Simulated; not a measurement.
# Au2Sc2Ge4, r2SCAN: a self-consistent calculation at fixed positions

Program: an electronic-structure code (development build), plane waves with its own PAW datasets. The cell is a known structure type with other elements put in, at an estimated volume. It was generated, and needn't be a real material.

## Input

Lengths are in Å, energies in eV and positions fractional. Keys for the starting density, mixing and convergence are left out.

```yaml
crystal:
  lattice:
    - [1.851366, 3.206655, 0.0]
    - [-1.851366, 3.206655, 0.0]
    - [0.0, 0.0, 13.131782]
  atoms:
    - { symbol: Au, position: [0.3333, 0.3334, 0.25] }
    - { symbol: Au, position: [0.6666, 0.6667, 0.75] }
    - { symbol: Sc, position: [0.0, 0.0, 0.0] }
    - { symbol: Sc, position: [0.0, 0.0, 0.5] }
    - { symbol: Ge, position: [0.3333, 0.3334, 0.08945] }
    - { symbol: Ge, position: [0.6666, 0.6667, 0.58945] }
    - { symbol: Ge, position: [0.3333, 0.3334, 0.41055] }
    - { symbol: Ge, position: [0.6667, 0.6667, 0.91055] }
kpoints:
  mp_grid: { grid: [6, 6, 2], shift: [0.0, 0.0, 0.5] }
magnetization:
  spin_polarized: false
scf:
  occupations: { method: fermi_dirac, width: 0.0178 }
  lower_state_search: "off"
hamiltonian:
  pseudopotentials: { kind: paw }
  xc: r2scan
basis:
  ecutwfc: 500
```

## Result

- Free energy: -47810.6746 eV per cell, -5976.3343 eV per atom (its zero depends on the PAW datasets)
- Energy extrapolated to zero smearing: -47810.6695 eV per cell
- Valence electrons: 116
- k-points at the start of the run: 36
- Spin: not polarised

Electrons near each atom are the smooth valence density's integral over a sphere (radii in Å: Au 1.40, Sc 1.40, Ge 1.40). The spheres may overlap, only waves up to 11 Å⁻¹ are summed, and the values aren't ionic charges.

| Atom | Electrons |
|---|---|
| Au 1 | 18.41 |
| Au 2 | 18.41 |
| Sc 3 | 10.25 |
| Sc 4 | 10.24 |
| Ge 5 | 13.74 |
| Ge 6 | 13.75 |
| Ge 7 | 13.75 |
| Ge 8 | 13.74 |

Long-wave Fourier components of the smooth valence density, as its integral over the cell times exp(-iG·r), in electrons:

| h k l | d, Å | Re | Im |
|---|---|---|---|
| 0 0 2 | 6.566 | 7.12 | 0.00 |
| 0 0 4 | 3.283 | 13.8 | 0.00 |
| 0 1 0 | 3.207 | -19.1 | 0.01 |
| 1 0 0 | 3.207 | -19.1 | -0.01 |
| 1 1 0 | 3.207 | -19.1 | 0.00 |
| 0 1 1 | 3.115 | -39.2 | 0.01 |
| 0 1 -1 | 3.115 | 39.2 | -0.01 |
| 1 0 1 | 3.115 | -39.1 | -0.01 |
| 1 0 -1 | 3.115 | 39.2 | 0.01 |
| 1 1 1 | 3.115 | 39.2 | 0.00 |
| 1 1 -1 | 3.115 | -39.2 | 0.01 |
| 0 1 2 | 2.881 | 15.4 | 0.00 |
| 0 1 -2 | 2.881 | 15.4 | 0.00 |
| 1 0 2 | 2.881 | 15.4 | 0.01 |

This state isn't known to be the ground state.
